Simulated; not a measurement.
# Sb2Br2Se2, r2SCAN: a self-consistent calculation at fixed positions

Program: an electronic-structure code (development build), plane waves with its own PAW datasets. The cell is a known structure type with other elements put in, at an estimated volume. It was generated, and needn't be a real material.

## Input

Lengths are in Å, energies in eV and positions fractional. Keys for the starting density, mixing and convergence are left out.

```yaml
crystal:
  lattice:
    - [6.35271, 0.0, 0.0]
    - [0.0, 4.354105, 0.0]
    - [-0.206387, 0.0, 8.889359]
  atoms:
    - { symbol: Sb, position: [0.049, 0.25, 0.202] }
    - { symbol: Sb, position: [0.951, 0.75, 0.798] }
    - { symbol: Br, position: [0.737, 0.25, 0.027] }
    - { symbol: Br, position: [0.263, 0.75, 0.973] }
    - { symbol: Se, position: [0.351, 0.25, 0.364] }
    - { symbol: Se, position: [0.649, 0.75, 0.636] }
kpoints:
  mp_grid: { grid: [3, 4, 2], shift: [0.5, 0.0, 0.5] }
magnetization:
  spin_polarized: false
scf:
  occupations: { method: fermi_dirac }
  lower_state_search: "off"
hamiltonian:
  pseudopotentials: { kind: paw }
  xc: r2scan
basis:
  ecutwfc: 500
```

## Result

- Free energy: -29537.4100 eV per cell, -4922.9017 eV per atom (its zero depends on the PAW datasets)
- Energy extrapolated to zero smearing: -29537.3688 eV per cell
- Valence electrons: 76
- k-points at the start of the run: 9
- Spin: not polarised

Electrons near each atom are the smooth valence density's integral over a sphere (radii in Å: Sb 1.40, Br 1.40, Se 1.40). The spheres may overlap, only waves up to 11 Å⁻¹ are summed, and the values aren't ionic charges.

| Atom | Electrons |
|---|---|
| Sb 1 | 13.00 |
| Sb 2 | 13.00 |
| Br 3 | 6.13 |
| Br 4 | 6.13 |
| Se 5 | 14.91 |
| Se 6 | 14.91 |

Long-wave Fourier components of the smooth valence density, as the integral over the cell of the density times exp(-iG·r), in electrons:

| h k l | d, Å | Re | Im |
|---|---|---|---|
| 0 0 1 | 8.889 | 0.64 | 0.00 |
| 1 0 0 | 6.351 | 6.26 | 0.00 |
| 1 0 -1 | 5.225 | 38.9 | 0.00 |
| 1 0 1 | 5.112 | -5.48 | 0.00 |
| 0 0 2 | 4.445 | -13.4 | 0.00 |
| 0 1 1 | 3.910 | -40.5 | 0.00 |
| 0 1 -1 | 3.910 | 40.5 | 0.00 |
| 1 0 -2 | 3.682 | -33.1 | 0.00 |
| 1 0 2 | 3.602 | 4.25 | 0.00 |
| 1 1 0 | 3.591 | -17.9 | 0.00 |
| 1 -1 0 | 3.591 | 17.9 | 0.00 |
| 1 1 -1 | 3.345 | 24.3 | 0.00 |
| 1 -1 -1 | 3.345 | -24.3 | 0.00 |
| 1 1 1 | 3.315 | 10.2 | 0.00 |

This state isn't known to be the ground state.
